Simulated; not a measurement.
# Ru4Ni2, r2SCAN: a self-consistent calculation at fixed positions

Program: an electronic-structure code (development build), plane waves with its own PAW datasets. The cell is a known structure type with other elements put in, at an estimated volume. It was generated, and needn't be a real material.

## Input

Lengths are in Å, energies in eV and positions fractional. Keys for the starting density, mixing and convergence are left out.

```yaml
crystal:
  lattice:
    - [0.0, 3.345521, 3.345521]
    - [3.345521, 0.0, 3.345521]
    - [3.345521, 3.345521, 0.0]
  atoms:
    - { symbol: Ru, position: [0.625, 0.625, 0.625] }
    - { symbol: Ru, position: [0.125, 0.625, 0.625] }
    - { symbol: Ru, position: [0.625, 0.625, 0.125] }
    - { symbol: Ru, position: [0.625, 0.125, 0.625] }
    - { symbol: Ni, position: [0.0, 0.0, 0.0] }
    - { symbol: Ni, position: [0.25, 0.25, 0.25] }
kpoints:
  mp_grid: { grid: [5, 5, 5], shift: [0.0, 0.0, 0.0] }
magnetization:
  spin_polarized: false
scf:
  occupations: { method: fermi_dirac }
  lower_state_search: "off"
hamiltonian:
  pseudopotentials: { kind: paw }
  xc: r2scan
basis:
  ecutwfc: 500
```

## Result

- Free energy: -35247.3625 eV per cell, -5874.5604 eV per atom (its zero depends on the PAW datasets)
- Energy extrapolated to zero smearing: -35247.1928 eV per cell
- Valence electrons: 100
- k-points at the start of the run: 10
- Spin: not polarised

Electrons near each atom are the smooth valence density's integral over a sphere (radii in Å: Ru 1.40, Ni 1.38). The spheres may overlap, only waves up to 11 Å⁻¹ are summed, and the values aren't ionic charges.

| Atom | Electrons |
|---|---|
| Ru 1 | 16.05 |
| Ru 2 | 16.05 |
| Ru 3 | 16.05 |
| Ru 4 | 16.05 |
| Ni 5 | 17.65 |
| Ni 6 | 17.65 |

Long-wave Fourier components of the smooth valence density, as its integral over the cell times exp(-iG·r), in electrons:

| h k l | d, Å | Re | Im |
|---|---|---|---|
| 1 1 1 | 3.863 | -1.35 | -1.35 |
| 0 1 0 | 3.863 | -1.35 | 1.35 |
| 1 0 0 | 3.863 | -1.35 | 1.35 |
| 0 0 1 | 3.863 | -1.35 | 1.35 |
| 1 1 2 | 2.366 | 23.8 | 0.00 |
| 1 2 1 | 2.366 | 23.8 | 0.00 |
| 1 -1 0 | 2.366 | 23.8 | 0.00 |
| 2 1 1 | 2.366 | 23.8 | 0.00 |
| 0 1 -1 | 2.366 | 23.8 | 0.00 |
| 1 0 -1 | 2.366 | 23.8 | 0.00 |
| 0 1 2 | 2.017 | 18.8 | 18.8 |
| 0 2 1 | 2.017 | 18.8 | 18.8 |
| 1 0 2 | 2.017 | 18.8 | 18.8 |
| 1 1 -1 | 2.017 | 18.8 | -18.8 |

This state isn't known to be the ground state.
